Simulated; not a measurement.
# SiSF, r2SCAN0: a self-consistent calculation at fixed positions

Program: an electronic-structure code (development build), plane waves with its own PAW datasets. The system is an isolated atom, molecule or cluster in a periodic box.

## Input

Lengths are in Å, energies in eV and positions fractional. Keys for the starting density, mixing and convergence are left out.

```yaml
crystal:
  lattice:
    - [10.935371, 0.0, 0.0]
    - [0.0, 10.935371, 0.0]
    - [0.0, 0.0, 10.935371]
  atoms:
    - { symbol: Si, position: [0.5, 0.5, 0.5] }
    - { symbol: S, position: [0.651304584, 0.5, 0.604964608] }
    - { symbol: F, position: [0.370772673, 0.5, 0.589648941] }
kpoints:
  mp_grid: { grid: [1, 1, 1], shift: [0, 0, 0] }
magnetization:
  spin_polarized: false
scf:
  occupations: { method: methfessel_paxton, width: 0.1381 }
hamiltonian:
  pseudopotentials: { kind: paw }
  xc: r2scan0
total_charge: 1
basis:
  ecutwfc: 500
```

## Result

- Free energy: -2343.9859 eV per cell, -781.3286 eV per atom (its zero depends on the PAW datasets)
- Valence electrons: 16
- k-points at the start of the run: 1
- Spin: not polarised

Electrons near each atom are the smooth valence density's integral over a sphere (radii in Å: Si 1.40, S 1.32, F 0.96). The spheres may overlap, only waves up to 11 Å⁻¹ are summed, and the values aren't ionic charges.

| Atom | Electrons |
|---|---|
| Si 1 | 3.58 |
| S 2 | 5.03 |
| F 3 | 6.69 |

Long-wave Fourier components of the smooth valence density, as its integral over the cell times exp(-iG·r), in electrons:

| h k l | d, Å | Re | Im |
|---|---|---|---|
| 0 0 1 | 10.935 | -13.1 | 7.11 |
| 0 1 0 | 10.935 | -15.2 | 0.00 |
| 1 0 0 | 10.935 | -10.8 | -0.59 |
| 0 1 1 | 7.732 | 12.5 | -6.81 |
| 0 1 -1 | 7.732 | 12.5 | 6.81 |
| 1 0 1 | 7.732 | 9.17 | -3.67 |
| 1 0 -1 | 7.732 | 8.73 | 5.23 |
| 1 1 0 | 7.732 | 10.3 | 0.78 |
| 1 -1 0 | 7.732 | 10.3 | 0.78 |
| 1 1 1 | 6.314 | -8.83 | 3.35 |
| 1 1 -1 | 6.314 | -8.19 | -5.19 |
| 1 -1 1 | 6.314 | -8.83 | 3.35 |
| 1 -1 -1 | 6.314 | -8.19 | -5.19 |
| 0 0 2 | 5.468 | 6.28 | -10.5 |

This state isn't known to be the ground state.
